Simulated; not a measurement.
# Sn2Rh2, PBE: a self-consistent calculation at fixed positions

Program: an electronic-structure code (development build), plane waves with its own PAW datasets. The cell is disordered. It was generated, and needn't be a real material.

## Input

Lengths are in Å, energies in eV and positions fractional. Keys for the starting density, mixing and convergence are left out.

```yaml
crystal:
  lattice:
    - [4.155686, -0.322605, -0.749598]
    - [-0.134837, 4.188233, -0.09382]
    - [-0.111283, 0.273907, 4.061856]
  atoms:
    - { symbol: Sn, position: [0.846977, 0.072062, 0.627155] }
    - { symbol: Sn, position: [0.423517, 0.102335, 0.025805] }
    - { symbol: Rh, position: [0.452203, 0.531501, 0.534272] }
    - { symbol: Rh, position: [0.891108, 0.676299, 0.15535] }
kpoints:
  mp_grid: { grid: [5, 4, 5], shift: [0.5, 0.5, 0.0] }
magnetization:
  spin_polarized: false
scf:
  occupations: { method: fermi_dirac }
  lower_state_search: "off"
hamiltonian:
  pseudopotentials: { kind: paw }
  xc: pbe
basis:
  ecutwfc: 420
```

## Result

- Free energy: -24853.2173 eV per cell, -6213.3043 eV per atom (its zero depends on the PAW datasets)
- Energy extrapolated to zero smearing: -24853.1688 eV per cell
- Valence electrons: 62
- k-points at the start of the run: 50
- Spin: not polarised

Electrons near each atom are the smooth valence density's integral over a sphere (radii in Å: Sn 1.40, Rh 1.40). The spheres may overlap, only waves up to 11 Å⁻¹ are summed, and the values aren't ionic charges.

| Atom | Electrons |
|---|---|
| Sn 1 | 12.63 |
| Sn 2 | 12.55 |
| Rh 3 | 16.40 |
| Rh 4 | 16.37 |

Long-wave Fourier components of the smooth valence density, as the integral over the cell of the density times exp(-iG·r), in electrons:

| h k l | d, Å | Re | Im |
|---|---|---|---|
| 0 1 0 | 4.168 | -1.53 | 3.87 |
| 1 0 0 | 4.123 | -5.58 | 8.09 |
| 0 0 1 | 3.982 | -2.53 | -2.44 |
| 1 0 -1 | 3.212 | 3.59 | 3.26 |
| 1 -1 0 | 3.083 | 9.89 | -4.81 |
| 0 1 1 | 2.915 | 17.8 | 6.73 |
| 0 1 -1 | 2.844 | -0.33 | -4.59 |
| 1 1 0 | 2.799 | -0.01 | 10.2 |
| 1 -1 -1 | 2.670 | 4.00 | -22.6 |
| 1 0 1 | 2.609 | 4.56 | -5.32 |
| 1 1 -1 | 2.435 | -24.0 | -13.6 |
| 1 -1 1 | 2.257 | -21.4 | -16.4 |
| 1 1 1 | 2.168 | -19.7 | 11.7 |
| 0 2 0 | 2.084 | 7.20 | -17.9 |

This state isn't known to be the ground state.
